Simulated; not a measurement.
# Ba2Ti2O6, r2SCAN: a self-consistent calculation at fixed positions

Program: an electronic-structure code (development build), plane waves with its own PAW datasets. The cell matches entry 9014743 of the Crystallography Open Database, at 1.022 times its volume per atom.

## Input

Lengths are in Å, energies in eV and positions fractional. Keys for the starting density, mixing and convergence are left out.

```yaml
crystal:
  lattice:
    - [4.04431291, 0.01130234, 4.03295013]
    - [0.01133256, 4.03296021, 0.0]
    - [4.0216478, -0.01130234, -4.03295013]
  atoms:
    - { symbol: Ba, position: [0.0, 0.0, 0.0] }
    - { symbol: Ba, position: [0.5, 0.0, 0.5] }
    - { symbol: Ti, position: [0.4872, 0.4872, 0.0] }
    - { symbol: Ti, position: [0.9872, 0.4872, 0.5] }
    - { symbol: O, position: [0.2651, 0.5109, 0.2458] }
    - { symbol: O, position: [0.7651, 0.5109, 0.7458] }
    - { symbol: O, position: [0.2651, 0.5109, 0.7542] }
    - { symbol: O, position: [0.7651, 0.5109, 0.2542] }
    - { symbol: O, position: [0.0109, 0.0193, 0.5] }
    - { symbol: O, position: [0.5109, 0.0193, 0.0] }
kpoints:
  mp_grid: { grid: [3, 5, 3], shift: [0.0, 0.0, 0.0] }
magnetization:
  spin_polarized: false
scf:
  occupations: { method: fermi_dirac }
hamiltonian:
  pseudopotentials: { kind: paw }
  xc: r2scan
basis:
  ecutwfc: 500
```

## Result

- Free energy: -20367.6596 eV per cell, -2036.7660 eV per atom (its zero depends on the PAW datasets)
- Energy extrapolated to zero smearing: -20367.6596 eV per cell
- Valence electrons: 80
- k-points at the start of the run: 16
- Spin: not polarised

Electrons near each atom are the smooth valence density's integral over a sphere (radii in Å: Ba 1.40, Ti 1.40, O 0.95). The spheres may overlap, only waves up to 11 Å⁻¹ are summed, and the values aren't ionic charges.

| Atom | Electrons |
|---|---|
| Ba 1 | 7.42 |
| Ba 2 | 7.42 |
| Ti 3 | 11.75 |
| Ti 4 | 11.75 |
| O 5 | 5.74 |
| O 6 | 5.74 |
| O 7 | 5.74 |
| O 8 | 5.74 |
| O 9 | 5.74 |
| O 10 | 5.74 |

Long-wave Fourier components of the smooth valence density, as its integral over the cell times exp(-iG·r), in electrons:

| h k l | d, Å | Re | Im |
|---|---|---|---|
| 1 0 1 | 4.033 | -17.1 | -1.27 |
| 1 0 -1 | 4.033 | -17.1 | -1.27 |
| 0 1 0 | 4.033 | -17.1 | -1.27 |
| 2 0 0 | 2.856 | 11.2 | 4.42 |
| 1 1 1 | 2.856 | 11.2 | 4.42 |
| 1 1 -1 | 2.856 | 11.2 | 4.42 |
| 0 0 2 | 2.848 | 11.1 | 0.00 |
| 1 -1 1 | 2.848 | 11.1 | 0.00 |
| 1 -1 -1 | 2.848 | 11.1 | 0.00 |
| 2 1 0 | 2.335 | 14.0 | -8.53 |
| 0 1 2 | 2.326 | 14.3 | -2.85 |
| 0 1 -2 | 2.326 | 14.3 | -2.85 |
| 2 -1 0 | 2.326 | 14.3 | -2.85 |
| 2 0 2 | 2.017 | 29.6 | -1.68 |

This state isn't known to be the ground state.
